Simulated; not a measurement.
# Lu2Si2Al, a composed functional: a self-consistent calculation at fixed positions

Program: an electronic-structure code (development build), plane waves with its own PAW datasets. The cell is strained, with displaced atoms. It was generated, and needn't be a real material.

## Input

Lengths are in Å, energies in eV and positions fractional. Keys for the starting density, mixing and convergence are left out.

```yaml
crystal:
  lattice:
    - [-0.037883, -0.029847, 3.838991]
    - [4.126928, -2.868047, 1.900772]
    - [4.05403, 2.703382, -1.980457]
  atoms:
    - { symbol: Lu, position: [0.461714, 0.722579, 0.703577] }
    - { symbol: Lu, position: [0.52511, 0.270069, 0.302739] }
    - { symbol: Si, position: [0.801728, 0.720615, 0.310985] }
    - { symbol: Si, position: [0.171758, 0.283991, 0.694801] }
    - { symbol: Al, position: [0.013461, 0.003944, 0.003885] }
kpoints:
  mp_grid: { grid: [4, 2, 2], shift: [0, 0, 0] }
magnetization:
  spin_polarized: false
scf:
  occupations: { method: fermi_dirac }
hamiltonian:
  pseudopotentials: { kind: paw }
  xc: { preset: r2scan0, exx: 0.128 }
basis:
  ecutwfc: 500
```

## Result

The hybrid ran on the mesh above. Its free energy and density were then corrected to a 6×4×4 mesh, by adding the change that an r2SCAN run showed between the two meshes.

- Free energy: -31303.7946 eV per cell, -6260.7589 eV per atom (its zero depends on the PAW datasets)
- Valence electrons: 61
- k-points at the start of the run: 12
- Spin: not polarised

Electrons near each atom are the smooth valence density's integral over a sphere (radii in Å: Lu 1.40, Si 1.40, Al 1.40). The spheres may overlap, only waves up to 11 Å⁻¹ are summed, and the values aren't ionic charges.

| Atom | Electrons |
|---|---|
| Lu 1 | 23.09 |
| Lu 2 | 23.10 |
| Si 3 | 3.81 |
| Si 4 | 3.81 |
| Al 5 | 2.39 |

Long-wave Fourier components of the smooth valence density, as its integral over the cell times exp(-iG·r), in electrons:

| h k l | d, Å | Re | Im |
|---|---|---|---|
| 0 1 0 | 4.673 | -5.60 | -0.18 |
| 0 0 1 | 4.501 | -12.9 | 0.24 |
| 0 1 1 | 4.087 | -30.5 | -0.32 |
| 1 0 -1 | 3.501 | 1.84 | -0.16 |
| 1 1 0 | 3.448 | 10.5 | 0.49 |
| 1 1 -1 | 3.178 | -34.3 | -3.04 |
| 1 0 0 | 3.131 | -32.9 | -1.41 |
| 0 1 -1 | 2.769 | 31.1 | 1.38 |
| 1 -1 -1 | 2.534 | 30.1 | 1.15 |
| 1 2 0 | 2.517 | 26.8 | 2.32 |
| 1 0 -2 | 2.501 | 28.2 | 2.26 |
| 0 2 1 | 2.485 | 17.4 | 0.44 |
| 1 1 1 | 2.440 | 24.1 | 1.06 |
| 0 1 2 | 2.407 | 20.2 | -0.32 |

This state isn't known to be the ground state.
